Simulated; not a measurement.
# F6CrRb2Na, r2SCAN: a self-consistent calculation at fixed positions

Program: an electronic-structure code (development build), plane waves with its own PAW datasets. The cell is a known structure type with other elements put in, at an estimated volume. It was generated, and needn't be a real material.

## Input

Lengths are in Å, energies in eV and positions fractional. Keys for the starting density, mixing and convergence are left out.

```yaml
crystal:
  lattice:
    - [0.0, 5.88256124, 0.0]
    - [5.88256124, 0.0, 0.0]
    - [2.94128012, 2.94128012, -4.30625383]
  atoms:
    - { symbol: F, position: [0.231, 0.231, 0.538] }
    - { symbol: F, position: [0.769, 0.769, 0.462] }
    - { symbol: Cr, position: [0.0, 0.0, 0.0] }
    - { symbol: Rb, position: [0.75, 0.25, 0.5] }
    - { symbol: Rb, position: [0.25, 0.75, 0.5] }
    - { symbol: F, position: [0.221, 0.221, 0.0] }
    - { symbol: F, position: [0.221, 0.779, 0.0] }
    - { symbol: F, position: [0.779, 0.779, 0.0] }
    - { symbol: F, position: [0.779, 0.221, 0.0] }
    - { symbol: Na, position: [0.5, 0.5, 0.0] }
kpoints:
  mp_grid: { grid: [4, 4, 4], shift: [0.0, 0.0, 0.5] }
magnetization:
  spin_polarized: false
scf:
  occupations: { method: gaussian, width: 0.0257 }
  lower_state_search: "off"
hamiltonian:
  pseudopotentials: { kind: paw }
  xc: r2scan
basis:
  ecutwfc: 500
```

## Result

- Free energy: -16296.7103 eV per cell, -1629.6710 eV per atom (its zero depends on the PAW datasets)
- Energy extrapolated to zero smearing: -16296.7009 eV per cell
- Valence electrons: 83
- k-points at the start of the run: 11
- Spin: not polarised

Electrons near each atom are the smooth valence density's integral over a sphere (radii in Å: F 0.96, Cr 1.40, Rb 1.40, Na 1.40). The spheres may overlap, only waves up to 11 Å⁻¹ are summed, and the values aren't ionic charges.

| Atom | Electrons |
|---|---|
| F 1 | 6.74 |
| F 2 | 6.74 |
| Cr 3 | 14.73 |
| Rb 4 | 7.47 |
| Rb 5 | 7.47 |
| F 6 | 6.78 |
| F 7 | 6.78 |
| F 8 | 6.78 |
| F 9 | 6.78 |
| Na 10 | 8.36 |

Long-wave Fourier components of the smooth valence density, as the integral over the cell of the density times exp(-iG·r), in electrons:

| h k l | d, Å | Re | Im |
|---|---|---|---|
| 0 1 1 | 4.858 | 10.0 | 0.00 |
| 1 0 1 | 4.858 | 10.0 | 0.00 |
| 0 1 0 | 4.858 | 10.0 | 0.00 |
| 1 0 0 | 4.858 | 10.0 | 0.00 |
| 0 0 1 | 4.306 | 19.6 | 0.00 |
| 1 -1 0 | 4.160 | 20.2 | 0.00 |
| 1 1 1 | 4.160 | 20.2 | 0.00 |
| 1 1 0 | 2.992 | 14.1 | 0.00 |
| 1 1 2 | 2.992 | 14.1 | 0.00 |
| 1 -1 1 | 2.992 | 14.1 | 0.00 |
| 1 -1 -1 | 2.992 | 14.1 | 0.00 |
| 0 2 1 | 2.941 | 14.4 | 0.00 |
| 2 0 1 | 2.941 | 14.4 | 0.00 |
| 0 1 2 | 2.580 | 2.16 | 0.00 |

This state isn't known to be the ground state. Spin polarisation was switched off, and a magnetic state may lie much lower.
